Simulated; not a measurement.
# AsTa, PBE: a self-consistent calculation at fixed positions

Program: an electronic-structure code (development build), plane waves with its own PAW datasets. The cell is a known structure type with other elements put in, at an estimated volume. It was generated, and needn't be a real material.

## Input

Lengths are in Å, energies in eV and positions fractional. Keys for the starting density, mixing and convergence are left out.

```yaml
crystal:
  lattice:
    - [0.0, 2.666514, 2.666514]
    - [2.666514, 0.0, 2.666514]
    - [2.666514, 2.666514, 0.0]
  atoms:
    - { symbol: As, position: [0.0, 0.0, 0.0] }
    - { symbol: Ta, position: [0.5, 0.5, 0.5] }
kpoints:
  mp_grid: { grid: [6, 6, 6], shift: [0.0, 0.0, 0.0] }
magnetization:
  spin_polarized: false
scf:
  occupations: { method: fermi_dirac, width: 0.1319 }
  lower_state_search: "off"
hamiltonian:
  pseudopotentials: { kind: paw }
  xc: pbe
basis:
  ecutwfc: 420
```

## Result

- Free energy: -14788.3381 eV per cell, -7394.1690 eV per atom (its zero depends on the PAW datasets)
- Energy extrapolated to zero smearing: -14788.2818 eV per cell
- Valence electrons: 28
- k-points at the start of the run: 16
- Spin: not polarised

Electrons near each atom are the smooth valence density's integral over a sphere (radii in Å: As 1.40, Ta 1.40). The spheres may overlap, only waves up to 11 Å⁻¹ are summed, and the values aren't ionic charges.

| Atom | Electrons |
|---|---|
| As 1 | 14.49 |
| Ta 2 | 11.10 |

Long-wave Fourier components of the smooth valence density, as its integral over the cell times exp(-iG·r), in electrons:

| h k l | d, Å | Re | Im |
|---|---|---|---|
| 0 1 0 | 3.079 | 3.54 | 0.00 |
| 1 0 0 | 3.079 | 3.54 | 0.00 |
| 1 1 1 | 3.079 | 3.54 | 0.00 |
| 0 0 1 | 3.079 | 3.54 | 0.00 |
| 0 1 1 | 2.667 | 14.8 | 0.00 |
| 1 0 1 | 2.667 | 14.8 | 0.00 |
| 1 1 0 | 2.667 | 14.8 | 0.00 |
| 0 1 -1 | 1.885 | 9.75 | 0.00 |
| 1 0 -1 | 1.885 | 9.75 | 0.00 |
| 1 1 2 | 1.885 | 9.75 | 0.00 |
| 1 2 1 | 1.885 | 9.75 | 0.00 |
| 1 -1 0 | 1.885 | 9.75 | 0.00 |
| 2 1 1 | 1.885 | 9.75 | 0.00 |
| 0 2 1 | 1.608 | 3.51 | 0.00 |

This state isn't known to be the ground state.
